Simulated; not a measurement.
# CoN2C2S2, r2SCAN: a self-consistent calculation at fixed positions

Program: an electronic-structure code (development build), plane waves with its own PAW datasets. The cell is strained, with displaced atoms. It was generated, and needn't be a real material. It carries a charge of -2 e.

## Input

Lengths are in Å, energies in eV and positions fractional. Keys for the starting density, mixing and convergence are left out.

```yaml
crystal:
  lattice:
    - [0.002117, 3.682674, 0.009717]
    - [5.282263, -1.838308, -0.014919]
    - [1.741462, -0.014438, -5.859675]
  atoms:
    - { symbol: Co, position: [0.998087, 0.00253, 0.994916], spin: 3.0 }
    - { symbol: "N", position: [0.858757, 0.717401, 0.831474], spin: 0.0 }
    - { symbol: "N", position: [0.138793, 0.275334, 0.169998], spin: 0.0 }
    - { symbol: C, position: [0.762778, 0.521504, 0.784028], spin: 0.0 }
    - { symbol: C, position: [0.236366, 0.474455, 0.217321], spin: 0.0 }
    - { symbol: S, position: [0.625396, 0.243797, 0.740452], spin: 0.0 }
    - { symbol: S, position: [0.381323, 0.757883, 0.259509], spin: 0.0 }
kpoints:
  mp_grid: { grid: [5, 4, 3], shift: [0.0, 0.0, 0.0] }
magnetization:
  spin_polarized: true
scf:
  occupations: { method: fermi_dirac, width: 0.0168 }
hamiltonian:
  pseudopotentials: { kind: paw }
  xc: r2scan
total_charge: -2
basis:
  ecutwfc: 500
```

## Result

- Free energy: -8202.3362 eV per cell, -1171.7623 eV per atom (its zero depends on the PAW datasets)
- Energy extrapolated to zero smearing: -8202.3353 eV per cell
- Valence electrons: 49
- k-points at the start of the run: 31
- Spin: collinear
- Total spin moment of the cell: about 1.0 μB

Electrons near each atom are the smooth valence density's integral over a sphere (radii in Å: Co 1.39, N 1.02, C 1.06, S 1.32). The spheres may overlap, only waves up to 11 Å⁻¹ are summed, and the values aren't ionic charges. The spin moments are the program's own, from other spheres that don't overlap.

| Atom | Electrons | Spin moment, μB |
|---|---|---|
| Co 1 | 16.88 | 1.24 |
| N 2 | 5.50 | 0.01 |
| N 3 | 5.46 | 0.00 |
| C 4 | 5.18 | -0.03 |
| C 5 | 5.07 | -0.03 |
| S 6 | 6.05 | 0.01 |
| S 7 | 5.98 | 0.01 |

Long-wave Fourier components of the smooth valence density, as the integral over the cell of the density times exp(-iG·r), in electrons:

| h k l | d, Å | Re | Im |
|---|---|---|---|
| 0 0 1 | 5.856 | 20.9 | 0.47 |
| 0 1 0 | 5.061 | 7.59 | -0.36 |
| 0 1 1 | 4.525 | 13.0 | 0.03 |
| 1 0 0 | 3.464 | 14.2 | 0.31 |
| 1 -1 0 | 3.458 | 14.1 | 0.37 |
| 0 1 -1 | 3.380 | 12.6 | -0.45 |
| 1 -1 -1 | 3.122 | 2.26 | 0.06 |
| 1 0 1 | 3.111 | 2.21 | 0.65 |
| 0 0 2 | 2.928 | 0.01 | 0.88 |
| 0 1 2 | 2.924 | 10.5 | 0.55 |
| 1 0 -1 | 2.867 | 26.6 | -0.21 |
| 1 -1 1 | 2.852 | 26.5 | 0.50 |
| 0 2 1 | 2.612 | 13.4 | 0.00 |
| 0 2 0 | 2.531 | 5.72 | -0.49 |

This state isn't known to be the ground state.
